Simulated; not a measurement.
# Na6S8Sb2, a composed functional: a self-consistent calculation at fixed positions

Program: an electronic-structure code (development build), plane waves with its own PAW datasets. The cell is strained, with displaced atoms. It was generated, and needn't be a real material.

## Input

Lengths are in Å, energies in eV and positions fractional. Keys for the starting density, mixing and convergence are left out.

```yaml
crystal:
  lattice:
    - [7.080114, 0.127695, -0.076514]
    - [0.127695, 7.113789, 0.06595]
    - [-0.077841, 0.067094, 7.43544]
  atoms:
    - { symbol: Na, position: [0.000611, 0.507049, 0.066282] }
    - { symbol: Na, position: [0.496998, 0.008212, 0.942237] }
    - { symbol: Na, position: [0.50526, 0.999986, 0.433518] }
    - { symbol: Na, position: [0.006979, 0.494271, 0.560476] }
    - { symbol: Na, position: [0.004368, 0.997513, 0.500576] }
    - { symbol: Na, position: [0.499414, 0.504757, 0.996843] }
    - { symbol: S, position: [0.210867, 0.172982, 0.181243] }
    - { symbol: S, position: [0.168909, 0.795858, 0.813805] }
    - { symbol: S, position: [0.794538, 0.827239, 0.179096] }
    - { symbol: S, position: [0.827847, 0.195686, 0.818051] }
    - { symbol: S, position: [0.712873, 0.325459, 0.314411] }
    - { symbol: S, position: [0.676129, 0.69688, 0.681417] }
    - { symbol: S, position: [0.295824, 0.670496, 0.318138] }
    - { symbol: S, position: [0.33016, 0.290009, 0.683801] }
    - { symbol: Sb, position: [0.997418, 0.997274, 0.000438] }
    - { symbol: Sb, position: [0.499877, 0.500993, 0.49523] }
kpoints:
  mp_grid: { grid: [3, 3, 3], shift: [0.0, 0.5, 0.5] }
magnetization:
  spin_polarized: false
scf:
  occupations: { method: fermi_dirac, width: 0.0439 }
  lower_state_search: "off"
hamiltonian:
  pseudopotentials: { kind: paw }
  xc:
    exchange: { pbe: { weight: 1.0, kappa: 1.23, mu: 0.1528 } }
    correlation: lyp
basis:
  ecutwfc: 420
```

## Result

- Free energy: -28869.0455 eV per cell, -1804.3153 eV per atom (its zero depends on the PAW datasets)
- Energy extrapolated to zero smearing: -28869.0455 eV per cell
- Valence electrons: 132
- k-points at the start of the run: 14
- Spin: not polarised

Electrons near each atom are the smooth valence density's integral over a sphere (radii in Å: Na 1.40, S 1.32, Sb 1.40). The spheres may overlap, only waves up to 11 Å⁻¹ are summed, and the values aren't ionic charges.

| Atom | Electrons |
|---|---|
| Na 1 | 8.24 |
| Na 2 | 8.24 |
| Na 3 | 8.23 |
| Na 4 | 8.24 |
| Na 5 | 8.18 |
| Na 6 | 8.18 |
| S 7 | 5.30 |
| S 8 | 5.34 |
| S 9 | 5.35 |
| S 10 | 5.42 |
| S 11 | 5.31 |
| S 12 | 5.32 |
| S 13 | 5.42 |
| S 14 | 5.30 |
| Sb 15 | 13.41 |
| Sb 16 | 13.37 |

Long-wave Fourier components of the smooth valence density, as the integral over the cell of the density times exp(-iG·r), in electrons:

| h k l | d, Å | Re | Im |
|---|---|---|---|
| 0 0 1 | 7.433 | 0.19 | -0.83 |
| 0 1 0 | 7.109 | 0.22 | 0.19 |
| 1 0 0 | 7.075 | 0.16 | -0.15 |
| 0 1 1 | 5.187 | 14.8 | 0.64 |
| 1 0 -1 | 5.181 | 13.4 | -0.03 |
| 1 1 0 | 5.109 | 12.9 | 1.16 |
| 0 1 -1 | 5.090 | 14.1 | 0.03 |
| 1 0 1 | 5.070 | 13.7 | 0.89 |
| 1 -1 0 | 4.926 | 12.9 | -0.32 |
| 1 1 -1 | 4.214 | -0.08 | 0.27 |
| 1 1 1 | 4.206 | -0.25 | 1.55 |
| 1 -1 -1 | 4.161 | -0.19 | -1.84 |
| 1 -1 1 | 4.054 | 0.56 | -0.08 |
| 0 0 2 | 3.717 | 35.9 | 0.34 |

This state isn't known to be the ground state.
